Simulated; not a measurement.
# PbK2O6H4, PBE: a self-consistent calculation at fixed positions

Program: an electronic-structure code (development build), plane waves with its own PAW datasets. The cell is a known structure type with other elements put in, then strained and with its atoms displaced. It was generated, and needn't be a real material.

## Input

Lengths are in Å, energies in eV and positions fractional. Keys for the starting density, mixing and convergence are left out.

```yaml
crystal:
  lattice:
    - [0.236687, 5.645232, -0.057763]
    - [6.056783, 0.236687, 0.082685]
    - [3.077034, 2.989652, -5.012698]
  atoms:
    - { symbol: Pb, position: [0.490462, 0.494816, 0.018926] }
    - { symbol: K, position: [0.258293, 0.748484, 0.495992] }
    - { symbol: K, position: [0.753584, 0.25104, 0.499975] }
    - { symbol: O, position: [0.317969, 0.308679, 0.368828] }
    - { symbol: O, position: [0.686559, 0.693205, 0.620158] }
    - { symbol: O, position: [0.743238, 0.76658, 0.994109] }
    - { symbol: O, position: [0.758864, 0.252037, 0.002126] }
    - { symbol: O, position: [0.243146, 0.244216, 0.005128] }
    - { symbol: O, position: [0.238601, 0.747422, 0.00905] }
    - { symbol: H, position: [0.86539, 0.866777, 0.011626] }
    - { symbol: H, position: [0.875161, 0.130193, 0.998474] }
    - { symbol: H, position: [0.124126, 0.120487, 0.00275] }
    - { symbol: H, position: [0.126874, 0.869866, 0.007357] }
kpoints:
  mp_grid: { grid: [4, 4, 4], shift: [0.0, 0.0, 0.0] }
magnetization:
  spin_polarized: false
scf:
  occupations: { method: gaussian, width: 0.0882 }
  lower_state_search: "off"
hamiltonian:
  pseudopotentials: { kind: paw }
  xc: pbe
basis:
  ecutwfc: 420
```

## Result

- Free energy: -18441.4275 eV per cell, -1418.5713 eV per atom (its zero depends on the PAW datasets)
- Energy extrapolated to zero smearing: -18441.3938 eV per cell
- Valence electrons: 72
- k-points at the start of the run: 36
- Spin: not polarised

Electrons near each atom are the smooth valence density's integral over a sphere (radii in Å: Pb 1.40, K 1.40, O 0.95, H 0.66). The spheres may overlap, only waves up to 11 Å⁻¹ are summed, and the values aren't ionic charges.

| Atom | Electrons |
|---|---|
| Pb 1 | 13.02 |
| K 2 | 7.81 |
| K 3 | 7.81 |
| O 4 | 5.71 |
| O 5 | 5.48 |
| O 6 | 5.71 |
| O 7 | 5.83 |
| O 8 | 5.66 |
| O 9 | 5.87 |
| H 10 | 0.92 |
| H 11 | 1.12 |
| H 12 | 0.88 |
| H 13 | 1.16 |

Long-wave Fourier components of the smooth valence density, as its integral over the cell times exp(-iG·r), in electrons:

| h k l | d, Å | Re | Im |
|---|---|---|---|
| 0 1 0 | 5.243 | -12.2 | -0.33 |
| 0 1 1 | 5.112 | -12.4 | 0.79 |
| 0 0 1 | 5.023 | 13.8 | -2.16 |
| 1 0 1 | 4.958 | -12.5 | 0.50 |
| 1 0 0 | 4.867 | -12.3 | -0.55 |
| 1 1 1 | 4.296 | 8.59 | -0.23 |
| 1 -1 0 | 3.961 | 8.18 | 1.36 |
| 1 1 0 | 3.271 | 13.0 | 0.52 |
| 1 1 2 | 3.259 | 13.2 | -2.37 |
| 1 -1 1 | 3.163 | 12.2 | -0.25 |
| 1 -1 -1 | 3.060 | 12.5 | 1.18 |
| 0 2 1 | 3.020 | 8.40 | 0.85 |
| 0 1 -1 | 2.965 | 2.84 | -1.34 |
| 1 0 2 | 2.906 | 2.06 | 1.56 |

This state isn't known to be the ground state.
